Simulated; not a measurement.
# ZnI2, PBE: a self-consistent calculation at fixed positions

Program: an electronic-structure code (development build), plane waves with its own PAW datasets. The cell is a known structure type with other elements put in, at an estimated volume, with no exact symmetry. It was generated, and needn't be a real material.

## Input

Lengths are in Å, energies in eV and positions fractional. Keys for the starting density, mixing and convergence are left out.

```yaml
crystal:
  lattice:
    - [4.27905539, 0.18632112, 0.10788537]
    - [-1.97816834, 3.52252311, -0.10001705]
    - [-1.9038161, 1.02235429, 7.13244459]
  atoms:
    - { symbol: Zn, position: [0.998261, 0.968851, 0.999735] }
    - { symbol: I, position: [0.276964, 0.727626, 0.763433] }
    - { symbol: I, position: [0.742639, 0.259491, 0.257458] }
kpoints:
  mp_grid: { grid: [5, 5, 3], shift: [0.0, 0.0, 0.5] }
magnetization:
  spin_polarized: false
scf:
  occupations: { method: methfessel_paxton, width: 0.0421 }
  lower_state_search: "off"
hamiltonian:
  pseudopotentials: { kind: paw }
  xc: pbe
basis:
  ecutwfc: 420
```

## Result

- Free energy: -18346.0262 eV per cell, -6115.3421 eV per atom (its zero depends on the PAW datasets)
- Energy extrapolated to zero smearing: -18346.0262 eV per cell
- Valence electrons: 46
- k-points at the start of the run: 38
- Spin: not polarised

Electrons near each atom are the smooth valence density's integral over a sphere (radii in Å: Zn 1.40, I 1.40). The spheres may overlap, only waves up to 11 Å⁻¹ are summed, and the values aren't ionic charges.

| Atom | Electrons |
|---|---|
| Zn 1 | 10.78 |
| I 2 | 15.03 |
| I 3 | 15.04 |

Long-wave Fourier components of the smooth valence density, as the integral over the cell of the density times exp(-iG·r), in electrons:

| h k l | d, Å | Re | Im |
|---|---|---|---|
| 0 0 1 | 7.193 | 11.6 | -0.06 |
| 1 0 0 | 3.783 | 6.72 | 0.26 |
| 0 0 2 | 3.596 | -13.9 | 3.07 |
| 0 1 0 | 3.571 | 6.58 | 1.66 |
| 1 0 -1 | 3.566 | -14.0 | -0.01 |
| 1 -1 -1 | 3.456 | 13.0 | -1.81 |
| 1 -1 0 | 3.417 | -13.0 | 0.58 |
| 0 1 1 | 3.389 | -13.5 | 2.32 |
| 1 0 1 | 3.166 | 29.3 | -2.53 |
| 0 1 -1 | 3.037 | 28.4 | 3.77 |
| 1 -1 -2 | 2.881 | 27.2 | -0.99 |
| 1 0 -2 | 2.817 | 9.31 | 0.15 |
| 1 -1 1 | 2.814 | 3.66 | -0.75 |
| 0 1 2 | 2.728 | 8.85 | 1.48 |

This state isn't known to be the ground state.
